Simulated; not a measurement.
# Zr2P2, a composed functional: a self-consistent calculation at fixed positions

Program: an electronic-structure code (development build), plane waves with its own PAW datasets. The cell is strained, with displaced atoms. It was generated, and needn't be a real material.

## Input

Lengths are in Å, energies in eV and positions fractional. Keys for the starting density, mixing and convergence are left out.

```yaml
crystal:
  lattice:
    - [-2.541493, -0.006842, 2.541931]
    - [2.539085, -0.002511, 2.539523]
    - [0.00433, 5.077048, -0.009353]
  atoms:
    - { symbol: Zr, position: [0.992034, 0.997425, 0.019692] }
    - { symbol: Zr, position: [0.485364, 0.483053, 0.499829] }
    - { symbol: P, position: [0.023388, 0.016216, 0.513025] }
    - { symbol: P, position: [0.501097, 0.498354, 0.007175] }
kpoints:
  mp_grid: { grid: [5, 5, 4], shift: [0.5, 0.0, 0.0] }
magnetization:
  spin_polarized: false
scf:
  occupations: { method: fermi_dirac, width: 0.022 }
  lower_state_search: "off"
hamiltonian:
  pseudopotentials: { kind: paw }
  xc:
    exchange: { pbe: { weight: 1.0, kappa: 0.458, mu: 0.2259 } }
    correlation: lda
basis:
  ecutwfc: 420
```

## Result

- Free energy: -9985.3160 eV per cell, -2496.3290 eV per atom (its zero depends on the PAW datasets)
- Energy extrapolated to zero smearing: -9985.3126 eV per cell
- Valence electrons: 34
- k-points at the start of the run: 51
- Spin: not polarised

Electrons near each atom are the smooth valence density's integral over a sphere (radii in Å: Zr 1.40, P 1.39). The spheres may overlap, only waves up to 11 Å⁻¹ are summed, and the values aren't ionic charges.

| Atom | Electrons |
|---|---|
| Zr 1 | 10.38 |
| Zr 2 | 10.43 |
| P 3 | 5.22 |
| P 4 | 5.18 |

Long-wave Fourier components of the smooth valence density, as its integral over the cell times exp(-iG·r), in electrons:

| h k l | d, Å | Re | Im |
|---|---|---|---|
| 0 0 1 | 5.077 | -0.07 | -1.02 |
| 1 0 0 | 3.595 | -0.01 | -0.69 |
| 0 1 0 | 3.591 | 0.02 | -0.96 |
| 1 0 -1 | 2.939 | 7.90 | 1.62 |
| 0 1 -1 | 2.934 | 7.90 | 1.38 |
| 0 1 1 | 2.930 | 7.95 | 0.42 |
| 1 0 1 | 2.928 | 8.00 | 0.65 |
| 1 1 0 | 2.541 | 11.9 | 0.95 |
| 1 -1 0 | 2.540 | 12.0 | 0.01 |
| 0 0 2 | 2.538 | 11.9 | -1.47 |
| 1 1 -1 | 2.275 | 0.02 | 0.18 |
| 1 -1 -1 | 2.273 | -0.07 | 0.70 |
| 1 -1 1 | 2.270 | -0.03 | -0.27 |
| 1 1 1 | 2.269 | 0.13 | -0.80 |

This state isn't known to be the ground state.
